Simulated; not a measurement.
# Cs2Te2Ag2Cl2, PBE with spin-orbit coupling: a self-consistent calculation at fixed positions

Program: an electronic-structure code (development build), plane waves with its own PAW datasets. The cell is a known structure type with other elements put in, at an estimated volume. It was generated, and needn't be a real material.

## Input

Lengths are in Å, energies in eV and positions fractional. Keys for the starting density, mixing and convergence are left out.

```yaml
crystal:
  lattice:
    - [4.706656, 0.0, 0.0]
    - [2.353328, -7.628881, 0.0]
    - [0.0, 0.0, -7.441504]
  atoms:
    - { symbol: Cs, position: [0.39647, 0.20706, 0.25] }
    - { symbol: Cs, position: [0.60353, 0.79294, 0.75] }
    - { symbol: Te, position: [0.29755, 0.4049, 0.75] }
    - { symbol: Te, position: [0.70245, 0.5951, 0.25] }
    - { symbol: Ag, position: [0.88317, 0.23366, 0.75] }
    - { symbol: Ag, position: [0.11683, 0.76634, 0.25] }
    - { symbol: Cl, position: [0.0, 0.0, 0.5] }
    - { symbol: Cl, position: [0.0, 0.0, 0.0] }
kpoints:
  mp_grid: { grid: [4, 3, 3], shift: [0.5, 0.0, 0.0] }
magnetization:
  noncollinear: true
  spin_orbit: true
scf:
  occupations: { method: cold, width: 0.073 }
hamiltonian:
  pseudopotentials: { kind: paw_fr }
  xc: pbe
basis:
  ecutwfc: 420
```

## Result

- Free energy: -42665.9538 eV per cell, -5333.2442 eV per atom (its zero depends on the PAW datasets)
- Energy extrapolated to zero smearing: -42665.9503 eV per cell
- Valence electrons: 102
- k-points at the start of the run: 12
- Spin: spinor wavefunctions, with every site's spin moment under 0.01 μB

Electrons near each atom are the smooth valence density's integral over a sphere (radii in Å: Cs 1.40, Te 1.40, Ag 1.40, Cl 1.28). The spheres may overlap, only waves up to 11 Å⁻¹ are summed, and the values aren't ionic charges.

| Atom | Electrons |
|---|---|
| Cs 1 | 6.70 |
| Cs 2 | 6.70 |
| Te 3 | 14.08 |
| Te 4 | 14.08 |
| Ag 5 | 18.05 |
| Ag 6 | 18.05 |
| Cl 7 | 6.24 |
| Cl 8 | 6.24 |

Long-wave Fourier components of the smooth valence density, as its integral over the cell times exp(-iG·r), in electrons:

| h k l | d, Å | Re | Im |
|---|---|---|---|
| 0 1 0 | 7.629 | -3.87 | 0.00 |
| 0 1 1 | 5.327 | 35.9 | 0.00 |
| 0 1 -1 | 5.327 | -35.9 | 0.00 |
| 1 0 0 | 4.497 | 17.9 | 0.00 |
| 1 1 0 | 4.497 | 17.9 | 0.00 |
| 1 0 1 | 3.849 | -3.38 | 0.00 |
| 1 0 -1 | 3.849 | 3.38 | 0.00 |
| 1 1 1 | 3.849 | 3.38 | 0.00 |
| 1 1 -1 | 3.849 | -3.38 | 0.00 |
| 0 2 0 | 3.814 | -18.5 | 0.00 |
| 0 0 2 | 3.721 | -50.3 | 0.00 |
| 1 2 0 | 3.454 | 11.3 | 0.00 |
| 1 -1 0 | 3.454 | 11.3 | 0.00 |
| 0 2 1 | 3.394 | -17.7 | 0.00 |

A later search on this cell and these settings reached a state 3.8 meV per atom lower, so the state above isn't the ground state.
